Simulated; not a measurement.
# F6CrHgC, PBE: a self-consistent calculation at fixed positions

Program: an electronic-structure code (development build), plane waves with its own PAW datasets. The cell is a crystal's, with a point defect. It was generated, and needn't be a real material.

## Input

Lengths are in Å, energies in eV and positions fractional. Keys for the starting density, mixing and convergence are left out.

```yaml
crystal:
  lattice:
    - [5.264544, 0.034911, -0.183254]
    - [-2.602038, 4.636416, 0.01574]
    - [-0.19008, -3.18383, 4.98776]
  atoms:
    - { symbol: F, position: [0.223267, 0.845738, 0.761702] }
    - { symbol: F, position: [0.955335, 0.180433, 0.792819] }
    - { symbol: F, position: [0.623209, 0.546369, 0.801822] }
    - { symbol: F, position: [0.775433, 0.159944, 0.224514] }
    - { symbol: F, position: [0.062832, 0.815184, 0.204159] }
    - { symbol: F, position: [0.349113, 0.43733, 0.202881] }
    - { symbol: Cr, position: [0.995392, 0.994835, 0.012037] }
    - { symbol: Hg, position: [0.464979, 0.960575, 0.473072] }
    - { symbol: C, position: [0.91189, 0.624197, 0.490837] }
kpoints:
  mp_grid: { grid: [4, 5, 4], shift: [0.0, 0.5, 0.5] }
magnetization:
  spin_polarized: false
scf:
  occupations: { method: fermi_dirac }
  lower_state_search: "off"
hamiltonian:
  pseudopotentials: { kind: paw }
  xc: pbe
total_charge: -1
basis:
  ecutwfc: 420
```

## Result

- Free energy: -22277.0125 eV per cell, -2475.2236 eV per atom (its zero depends on the PAW datasets)
- Energy extrapolated to zero smearing: -22276.8476 eV per cell
- Valence electrons: 81
- k-points at the start of the run: 40
- Spin: not polarised

Electrons near each atom are the smooth valence density's integral over a sphere (radii in Å: F 0.96, Cr 1.40, Hg 1.40, C 1.06). The spheres may overlap, only waves up to 11 Å⁻¹ are summed, and the values aren't ionic charges.

| Atom | Electrons |
|---|---|
| F 1 | 6.71 |
| F 2 | 6.68 |
| F 3 | 6.71 |
| F 4 | 6.68 |
| F 5 | 6.75 |
| F 6 | 6.75 |
| Cr 7 | 14.28 |
| Hg 8 | 18.59 |
| C 9 | 3.22 |

Long-wave Fourier components of the smooth valence density, as its integral over the cell times exp(-iG·r), in electrons:

| h k l | d, Å | Re | Im |
|---|---|---|---|
| 0 0 1 | 4.926 | 1.24 | -3.75 |
| 0 1 -1 | 4.479 | -0.81 | -2.92 |
| 1 -1 0 | 4.406 | -2.29 | -2.32 |
| 1 0 0 | 4.299 | 3.97 | -2.78 |
| 1 0 -1 | 4.044 | 25.3 | 1.20 |
| 0 1 0 | 3.881 | 23.1 | 5.19 |
| 1 -1 1 | 3.803 | 30.0 | 5.35 |
| 0 1 -2 | 2.939 | 17.7 | 3.57 |
| 1 -1 -1 | 2.933 | 22.0 | -0.54 |
| 1 0 1 | 2.779 | 18.2 | 2.63 |
| 1 1 -1 | 2.684 | 4.97 | 3.28 |
| 1 -2 1 | 2.658 | 5.38 | -3.22 |
| 2 -1 0 | 2.627 | 7.75 | 0.59 |
| 1 0 -2 | 2.577 | -1.53 | 5.37 |

This state isn't known to be the ground state.
